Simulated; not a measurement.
# HoCuSn3, r2SCAN: a self-consistent calculation at fixed positions

Program: an electronic-structure code (development build), plane waves with its own PAW datasets. The cell is a known structure type with other elements put in, at an estimated volume. It was generated, and needn't be a real material.

## Input

Lengths are in Å, energies in eV and positions fractional. Keys for the starting density, mixing and convergence are left out.

```yaml
crystal:
  lattice:
    - [0.0, 4.5051301, 0.0]
    - [4.5051301, 0.0, 0.0]
    - [2.25256505, 2.25256505, -5.59419417]
  atoms:
    - { symbol: Ho, position: [0.5691, 0.5691, 0.8618] }
    - { symbol: Cu, position: [0.1834, 0.1834, 0.6332] }
    - { symbol: Sn, position: [0.9558, 0.9558, 0.0884] }
    - { symbol: Sn, position: [0.8197, 0.3197, 0.3606] }
    - { symbol: Sn, position: [0.3197, 0.8197, 0.3606] }
kpoints:
  mp_grid: { grid: [4, 4, 3], shift: [0.5, 0.5, 0.0] }
magnetization:
  spin_polarized: false
scf:
  occupations: { method: fermi_dirac }
hamiltonian:
  pseudopotentials: { kind: paw }
  xc: r2scan
basis:
  ecutwfc: 500
```

## Result

- Free energy: -36075.2262 eV per cell, -7215.0452 eV per atom (its zero depends on the PAW datasets)
- Energy extrapolated to zero smearing: -36075.0064 eV per cell
- Valence electrons: 82
- k-points at the start of the run: 24 (the crystal's symmetry wasn't imposed)
- Spin: not polarised

Electrons near each atom are the smooth valence density's integral over a sphere (radii in Å: Ho 1.40, Cu 1.40, Sn 1.40). The spheres may overlap, only waves up to 11 Å⁻¹ are summed, and the values aren't ionic charges.

| Atom | Electrons |
|---|---|
| Ho 1 | 18.82 |
| Cu 2 | 18.57 |
| Sn 3 | 12.59 |
| Sn 4 | 12.45 |
| Sn 5 | 12.45 |

Long-wave Fourier components of the smooth valence density, as its integral over the cell times exp(-iG·r), in electrons:

| h k l | d, Å | Re | Im |
|---|---|---|---|
| 0 0 1 | 5.594 | -5.13 | 2.60 |
| 0 1 0 | 4.179 | 1.91 | -5.39 |
| 0 1 1 | 4.179 | 1.90 | 5.39 |
| 1 0 0 | 4.179 | 1.91 | -5.40 |
| 1 0 1 | 4.179 | 1.91 | 5.40 |
| 1 1 1 | 3.186 | 20.4 | 0.00 |
| 1 -1 0 | 3.186 | 20.4 | 0.00 |
| 0 1 2 | 2.873 | -11.8 | -23.0 |
| 0 1 -1 | 2.873 | -11.8 | 23.0 |
| 1 0 2 | 2.873 | -11.8 | -23.0 |
| 1 0 -1 | 2.873 | -11.8 | 23.0 |
| 0 0 2 | 2.797 | -2.97 | 6.86 |
| 1 1 0 | 2.768 | 15.1 | -27.9 |
| 1 1 2 | 2.768 | 15.1 | 27.9 |

This state isn't known to be the ground state.
